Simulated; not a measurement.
# Sb2Na2La2O, r2SCAN0: a self-consistent calculation at fixed positions

Program: an electronic-structure code (development build), plane waves with its own PAW datasets. The cell is a known structure type with other elements put in, at an estimated volume. It was generated, and needn't be a real material.

## Input

Lengths are in Å, energies in eV and positions fractional. Keys for the starting density, mixing and convergence are left out.

```yaml
crystal:
  lattice:
    - [0.0, 4.51703, 0.0]
    - [4.51703, 0.0, 0.0]
    - [2.258515, 2.258515, -9.005521]
  atoms:
    - { symbol: Sb, position: [0.12149, 0.12149, 0.75702] }
    - { symbol: Sb, position: [0.87851, 0.87851, 0.24298] }
    - { symbol: Na, position: [0.3188, 0.3188, 0.3624] }
    - { symbol: Na, position: [0.6812, 0.6812, 0.6376] }
    - { symbol: La, position: [0.5, 0.0, 0.0] }
    - { symbol: La, position: [0.0, 0.5, 0.0] }
    - { symbol: O, position: [0.5, 0.5, 0.0] }
kpoints:
  mp_grid: { grid: [3, 3, 1], shift: [0, 0, 0] }
magnetization:
  spin_polarized: false
scf:
  occupations: { method: fermi_dirac }
hamiltonian:
  pseudopotentials: { kind: paw }
  xc: r2scan0
basis:
  ecutwfc: 500
```

## Result

The hybrid ran on the mesh above. Its free energy and density were then corrected to a 4×4×2 mesh, by adding the change that an r2SCAN run showed between the two meshes.

- Free energy: -29078.3169 eV per cell, -4154.0453 eV per atom (its zero depends on the PAW datasets)
- Valence electrons: 76
- k-points at the start of the run: 4
- Spin: not polarised

Electrons near each atom are the smooth valence density's integral over a sphere (radii in Å: Sb 1.40, Na 1.40, La 1.40, O 0.95). The spheres may overlap, only waves up to 11 Å⁻¹ are summed, and the values aren't ionic charges.

| Atom | Electrons |
|---|---|
| Sb 1 | 13.33 |
| Sb 2 | 13.33 |
| Na 3 | 8.18 |
| Na 4 | 8.18 |
| La 5 | 8.47 |
| La 6 | 8.47 |
| O 7 | 5.89 |

Long-wave Fourier components of the smooth valence density, as its integral over the cell times exp(-iG·r), in electrons:

| h k l | d, Å | Re | Im |
|---|---|---|---|
| 0 0 1 | 9.005 | 15.3 | 0.00 |
| 0 0 2 | 4.503 | -7.12 | 0.00 |
| 0 1 0 | 4.381 | 5.14 | 0.00 |
| 0 1 1 | 4.381 | 5.14 | 0.00 |
| 1 0 0 | 4.381 | 5.14 | 0.00 |
| 1 0 1 | 4.381 | 5.14 | 0.00 |
| 0 1 2 | 3.610 | -4.87 | 0.00 |
| 0 1 -1 | 3.610 | -4.88 | 0.00 |
| 1 0 2 | 3.610 | -4.87 | 0.00 |
| 1 0 -1 | 3.610 | -4.88 | 0.00 |
| 1 1 1 | 3.194 | 28.3 | 0.00 |
| 1 -1 0 | 3.194 | 28.3 | 0.00 |
| 1 1 0 | 3.010 | -11.2 | 0.00 |
| 1 1 2 | 3.010 | -11.2 | 0.00 |

This state isn't known to be the ground state.
